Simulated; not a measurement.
# Pd4As4Se4, PBE: a self-consistent calculation at fixed positions

Program: an electronic-structure code (development build), plane waves with its own PAW datasets. The cell is strained, with displaced atoms. It was generated, and needn't be a real material.

## Input

Lengths are in Å, energies in eV and positions fractional. Keys for the starting density, mixing and convergence are left out.

```yaml
crystal:
  lattice:
    - [6.150119, -0.006568, 0.00679]
    - [-0.006568, 6.176477, 0.005771]
    - [0.00679, 0.005771, 6.155077]
  atoms:
    - { symbol: Pd, position: [0.006462, 0.98905, 0.981229] }
    - { symbol: Pd, position: [0.511151, 0.012911, 0.494063] }
    - { symbol: Pd, position: [0.485115, 0.516413, 0.015287] }
    - { symbol: Pd, position: [0.971824, 0.482992, 0.50886] }
    - { symbol: As, position: [0.601658, 0.606479, 0.61783] }
    - { symbol: As, position: [0.890173, 0.403621, 0.113899] }
    - { symbol: As, position: [0.078768, 0.899481, 0.387368] }
    - { symbol: As, position: [0.377385, 0.109092, 0.883772] }
    - { symbol: Se, position: [0.378241, 0.379389, 0.366444] }
    - { symbol: Se, position: [0.109831, 0.627506, 0.873656] }
    - { symbol: Se, position: [0.882896, 0.112462, 0.631633] }
    - { symbol: Se, position: [0.6116, 0.876379, 0.109228] }
kpoints:
  mp_grid: { grid: [3, 3, 3], shift: [0.5, 0.5, 0.5] }
magnetization:
  spin_polarized: false
scf:
  occupations: { method: fermi_dirac }
  lower_state_search: "off"
hamiltonian:
  pseudopotentials: { kind: paw }
  xc: pbe
basis:
  ecutwfc: 420
```

## Result

- Free energy: -69195.2817 eV per cell, -5766.2735 eV per atom (its zero depends on the PAW datasets)
- Energy extrapolated to zero smearing: -69195.1564 eV per cell
- Valence electrons: 196
- k-points at the start of the run: 14
- Spin: not polarised

Electrons near each atom are the smooth valence density's integral over a sphere (radii in Å: Pd 1.40, As 1.40, Se 1.40). The spheres may overlap, only waves up to 11 Å⁻¹ are summed, and the values aren't ionic charges.

| Atom | Electrons |
|---|---|
| Pd 1 | 17.49 |
| Pd 2 | 17.32 |
| Pd 3 | 17.45 |
| Pd 4 | 17.40 |
| As 5 | 13.94 |
| As 6 | 13.94 |
| As 7 | 13.96 |
| As 8 | 13.97 |
| Se 9 | 15.08 |
| Se 10 | 15.14 |
| Se 11 | 15.26 |
| Se 12 | 15.09 |

Long-wave Fourier components of the smooth valence density, as its integral over the cell times exp(-iG·r), in electrons:

| h k l | d, Å | Re | Im |
|---|---|---|---|
| 0 1 0 | 6.176 | 0.49 | 1.04 |
| 0 0 1 | 6.155 | 1.70 | 2.12 |
| 1 0 0 | 6.150 | 1.94 | 2.43 |
| 0 1 1 | 4.364 | -1.62 | 12.4 |
| 1 -1 0 | 4.363 | 4.03 | 1.01 |
| 0 1 -1 | 4.356 | 0.55 | 4.89 |
| 1 0 1 | 4.355 | -1.04 | 0.51 |
| 1 1 0 | 4.353 | 0.13 | 1.08 |
| 1 0 -1 | 4.346 | -1.02 | -12.7 |
| 1 -1 1 | 3.560 | 12.9 | -3.87 |
| 1 1 1 | 3.559 | 13.8 | 4.12 |
| 1 -1 -1 | 3.559 | 12.3 | 5.57 |
| 1 1 -1 | 3.549 | 10.6 | -5.34 |
| 0 2 0 | 3.088 | 59.9 | -0.71 |

This state isn't known to be the ground state.
